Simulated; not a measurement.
# Cl4P4Hg6, PBE: a self-consistent calculation at fixed positions

Program: an electronic-structure code (development build), plane waves with its own PAW datasets. The cell is a known structure type with other elements put in, at an estimated volume. It was generated, and needn't be a real material.

## Input

Lengths are in Å, energies in eV and positions fractional. Keys for the starting density, mixing and convergence are left out.

```yaml
crystal:
  lattice:
    - [-4.419144, 4.419144, 4.419144]
    - [4.419144, -4.419144, 4.419144]
    - [4.419144, 4.419144, -4.419144]
  atoms:
    - { symbol: Cl, position: [0.05, 0.05, 0.05] }
    - { symbol: Cl, position: [0.5, 0.0, 0.45] }
    - { symbol: Cl, position: [0.45, 0.5, 0.0] }
    - { symbol: Cl, position: [0.0, 0.45, 0.5] }
    - { symbol: P, position: [0.56, 0.56, 0.56] }
    - { symbol: P, position: [0.5, 0.0, 0.94] }
    - { symbol: P, position: [0.94, 0.5, 0.0] }
    - { symbol: P, position: [0.0, 0.94, 0.5] }
    - { symbol: Hg, position: [0.25, 0.562, 0.312] }
    - { symbol: Hg, position: [0.75, 0.938, 0.188] }
    - { symbol: Hg, position: [0.312, 0.25, 0.562] }
    - { symbol: Hg, position: [0.188, 0.75, 0.938] }
    - { symbol: Hg, position: [0.562, 0.312, 0.25] }
    - { symbol: Hg, position: [0.938, 0.188, 0.75] }
kpoints:
  mp_grid: { grid: [3, 3, 3], shift: [0.0, 0.0, 0.0] }
magnetization:
  spin_polarized: false
scf:
  occupations: { method: fermi_dirac, width: 0.0215 }
  lower_state_search: "off"
hamiltonian:
  pseudopotentials: { kind: paw }
  xc: pbe
basis:
  ecutwfc: 420
```

## Result

- Free energy: -90219.5702 eV per cell, -6444.2550 eV per atom (its zero depends on the PAW datasets)
- Energy extrapolated to zero smearing: -90219.5487 eV per cell
- Valence electrons: 168
- k-points at the start of the run: 4
- Spin: not polarised

Electrons near each atom are the smooth valence density's integral over a sphere (radii in Å: Cl 1.28, P 1.39, Hg 1.40). The spheres may overlap, only waves up to 11 Å⁻¹ are summed, and the values aren't ionic charges.

| Atom | Electrons |
|---|---|
| Cl 1 | 6.15 |
| Cl 2 | 6.15 |
| Cl 3 | 6.15 |
| Cl 4 | 6.15 |
| P 5 | 4.30 |
| P 6 | 4.30 |
| P 7 | 4.30 |
| P 8 | 4.30 |
| Hg 9 | 18.58 |
| Hg 10 | 18.58 |
| Hg 11 | 18.58 |
| Hg 12 | 18.58 |
| Hg 13 | 18.58 |
| Hg 14 | 18.58 |

Long-wave Fourier components of the smooth valence density, as its integral over the cell times exp(-iG·r), in electrons:

| h k l | d, Å | Re | Im |
|---|---|---|---|
| 0 0 1 | 6.250 | 0.00 | -20.1 |
| 0 1 0 | 6.250 | 0.00 | -20.1 |
| 0 1 -1 | 6.250 | 0.00 | 20.1 |
| 1 0 0 | 6.250 | 0.00 | -20.1 |
| 1 0 -1 | 6.250 | 0.00 | -20.1 |
| 1 -1 0 | 6.250 | 0.00 | 20.1 |
| 1 1 -1 | 4.419 | -14.4 | 0.00 |
| 1 -1 1 | 4.419 | -14.4 | 0.00 |
| 1 -1 -1 | 4.419 | -14.4 | 0.00 |
| 0 1 1 | 3.608 | 18.5 | 32.9 |
| 0 1 -2 | 3.608 | 18.5 | 32.9 |
| 0 2 -1 | 3.608 | -18.5 | 32.9 |
| 1 0 1 | 3.608 | 18.5 | 32.9 |
| 1 0 -2 | 3.608 | -18.5 | -32.9 |

This state isn't known to be the ground state.
